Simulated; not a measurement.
# Si4Rh4Nb5, r2SCAN: a self-consistent calculation at fixed positions

Program: an electronic-structure code (development build), plane waves with its own PAW datasets. The cell is a known structure type with other elements put in, then strained and with its atoms displaced. It was generated, and needn't be a real material.

## Input

Lengths are in Å, energies in eV and positions fractional. Keys for the starting density, mixing and convergence are left out.

```yaml
crystal:
  lattice:
    - [-0.035027, 0.036354, 3.660349]
    - [5.116061, -5.285107, 1.729155]
    - [5.17576, 5.309779, -1.828296]
  atoms:
    - { symbol: Si, position: [0.231116, 0.185276, 0.674245] }
    - { symbol: Si, position: [0.4286, 0.371952, 0.208772] }
    - { symbol: Si, position: [0.697363, 0.799184, 0.29103] }
    - { symbol: Si, position: [0.632105, 0.713079, 0.816858] }
    - { symbol: Rh, position: [0.458448, 0.686491, 0.483705] }
    - { symbol: Rh, position: [0.128241, 0.513033, 0.702189] }
    - { symbol: Rh, position: [0.607461, 0.30363, 0.485395] }
    - { symbol: Rh, position: [0.856246, 0.494595, 0.318044] }
    - { symbol: Nb, position: [0.100205, 0.076009, 0.33957] }
    - { symbol: Nb, position: [0.170167, 0.674801, 0.047405] }
    - { symbol: Nb, position: [0.829452, 0.937651, 0.650859] }
    - { symbol: Nb, position: [0.811142, 0.315555, 0.94454] }
    - { symbol: Nb, position: [0.433714, 0.984881, 0.998641] }
kpoints:
  mp_grid: { grid: [5, 3, 3], shift: [0.0, 0.0, 0.5] }
magnetization:
  spin_polarized: false
scf:
  occupations: { method: gaussian, width: 0.1509 }
  lower_state_search: "off"
hamiltonian:
  pseudopotentials: { kind: paw }
  xc: r2scan
basis:
  ecutwfc: 500
```

## Result

- Free energy: -51039.4646 eV per cell, -3926.1127 eV per atom (its zero depends on the PAW datasets)
- Energy extrapolated to zero smearing: -51039.4130 eV per cell
- Valence electrons: 149
- k-points at the start of the run: 23
- Spin: not polarised

Electrons near each atom are the smooth valence density's integral over a sphere (radii in Å: Si 1.40, Rh 1.40, Nb 1.40). The spheres may overlap, only waves up to 11 Å⁻¹ are summed, and the values aren't ionic charges.

| Atom | Electrons |
|---|---|
| Si 1 | 3.93 |
| Si 2 | 5.00 |
| Si 3 | 4.19 |
| Si 4 | 4.16 |
| Rh 5 | 16.76 |
| Rh 6 | 16.51 |
| Rh 7 | 16.88 |
| Rh 8 | 17.21 |
| Nb 9 | 11.27 |
| Nb 10 | 11.55 |
| Nb 11 | 11.37 |
| Nb 12 | 11.14 |
| Nb 13 | 11.35 |

Long-wave Fourier components of the smooth valence density, as its integral over the cell times exp(-iG·r), in electrons:

| h k l | d, Å | Re | Im |
|---|---|---|---|
| 0 0 1 | 7.412 | -21.9 | -2.48 |
| 0 1 0 | 7.375 | -20.7 | 1.26 |
| 0 1 -1 | 5.315 | 13.1 | 0.54 |
| 0 1 1 | 5.145 | 8.31 | 4.15 |
| 0 0 2 | 3.706 | 16.2 | 7.48 |
| 0 2 0 | 3.688 | 10.4 | -1.58 |
| 1 0 0 | 3.481 | 1.56 | 5.10 |
| 1 0 -1 | 3.469 | 3.85 | -11.5 |
| 1 1 -1 | 3.439 | 11.9 | 6.15 |
| 1 1 0 | 3.427 | 6.84 | -6.18 |
| 0 1 -2 | 3.355 | -4.65 | 4.66 |
| 0 2 -1 | 3.345 | 9.21 | 1.11 |
| 0 1 2 | 3.269 | 18.0 | -3.90 |
| 0 2 1 | 3.260 | -4.91 | 4.11 |

This state isn't known to be the ground state.
